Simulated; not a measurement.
# Ti2GeZnSe4, PBE +U: a self-consistent calculation at fixed positions

Program: an electronic-structure code (development build), plane waves with its own PAW datasets. The cell is a known structure type with other elements put in, at an estimated volume. It was generated, and needn't be a real material.

## Input

Lengths are in Å, energies in eV and positions fractional. Keys for the starting density, mixing and convergence are left out.

```yaml
crystal:
  lattice:
    - [0.0, 5.591083, 0.0]
    - [5.591083, 0.0, 0.0]
    - [2.795542, 2.795542, -5.503795]
  atoms:
    - { symbol: Ti, position: [0.25, 0.75, 0.5], spin: 1, spin_axis: [1.0, 0.0, 0.0] }
    - { symbol: Ti, position: [0.75, 0.25, 0.5], spin: 1, spin_axis: [-0.5, 0.86602, 0.0] }
    - { symbol: Ge, position: [0.5, 0.5, 0.0] }
    - { symbol: Zn, position: [0.0, 0.0, 0.0] }
    - { symbol: Se, position: [0.3794, 0.3794, 0.7526] }
    - { symbol: Se, position: [0.6206, 0.132, 0.2474] }
    - { symbol: Se, position: [0.868, 0.868, 0.7526] }
    - { symbol: Se, position: [0.132, 0.6206, 0.2474] }
kpoints:
  mp_grid: { grid: [4, 4, 3], shift: [0.0, 0.0, 0.0] }
magnetization:
  noncollinear: true
  spin_orbit: false
scf:
  occupations: { method: fermi_dirac }
hamiltonian:
  pseudopotentials: { kind: paw }
  xc: pbe
  hubbard:
    projectors: all-electron-ortho-atomic
    sites: [{ species: Ti, l: d, u_eff: 4.35 }]
basis:
  ecutwfc: 420
```

## Result

- Free energy: -34485.8171 eV per cell, -4310.7271 eV per atom (its zero depends on the PAW datasets)
- Energy extrapolated to zero smearing: -34485.7867 eV per cell
- Valence electrons: 114
- k-points at the start of the run: 48
- Spin: spinor wavefunctions
- Total spin moment of the cell: about (2.0, 3.4, 0.0) μB

Electrons near each atom are the smooth valence density's integral over a sphere (radii in Å: Ti 1.40, Ge 1.40, Zn 1.40, Se 1.40). The spheres may overlap, only waves up to 11 Å⁻¹ are summed, and the values aren't ionic charges. The spin moments are the program's own, under a smooth weight round each atom that overlaps its neighbours', so an atom can show some of a neighbour's spin and they needn't add up to the total.

| Atom | Electrons | Spin moment (x, y, z), μB |
|---|---|---|
| Ti 1 | 11.09 | 0.72, 1.25, 0.00 |
| Ti 2 | 11.09 | 0.72, 1.25, 0.00 |
| Ge 3 | 13.22 | 0.01, 0.01, 0.00 |
| Zn 4 | 11.38 | 0.02, 0.03, 0.00 |
| Se 5 | 15.37 | 0.01, 0.02, 0.00 |
| Se 6 | 15.37 | 0.01, 0.02, 0.00 |
| Se 7 | 15.37 | 0.01, 0.02, 0.00 |
| Se 8 | 15.37 | 0.01, 0.02, 0.00 |

Eigenvalues of the Hubbard occupation matrices (spin and orbital together):

- Ti 1 3d: 0.04 0.05 0.11 0.11 0.12 0.15 0.18 0.18 0.93 0.95
- Ti 2 3d: 0.04 0.05 0.11 0.11 0.12 0.15 0.18 0.18 0.93 0.95

Long-wave Fourier components of the smooth valence density, as its integral over the cell times exp(-iG·r), in electrons:

| h k l | d, Å | Re | Im |
|---|---|---|---|
| 0 0 1 | 5.504 | 3.55 | 0.00 |
| 0 1 1 | 4.985 | -2.98 | 0.00 |
| 1 0 1 | 4.985 | -2.98 | 0.00 |
| 0 1 0 | 4.985 | -2.98 | 0.00 |
| 1 0 0 | 4.985 | -2.98 | 0.00 |
| 1 1 1 | 3.954 | 3.04 | 0.00 |
| 1 -1 0 | 3.954 | 3.03 | 0.00 |
| 1 1 2 | 3.211 | 34.1 | -45.7 |
| 1 -1 1 | 3.211 | 34.1 | 45.7 |
| 1 -1 -1 | 3.211 | 34.1 | -45.7 |
| 1 1 0 | 3.211 | 34.1 | 45.7 |
| 0 1 2 | 3.068 | -0.15 | 0.00 |
| 0 1 -1 | 3.068 | -0.15 | 0.00 |
| 1 0 2 | 3.068 | -0.15 | 0.00 |

This state isn't known to be the ground state.
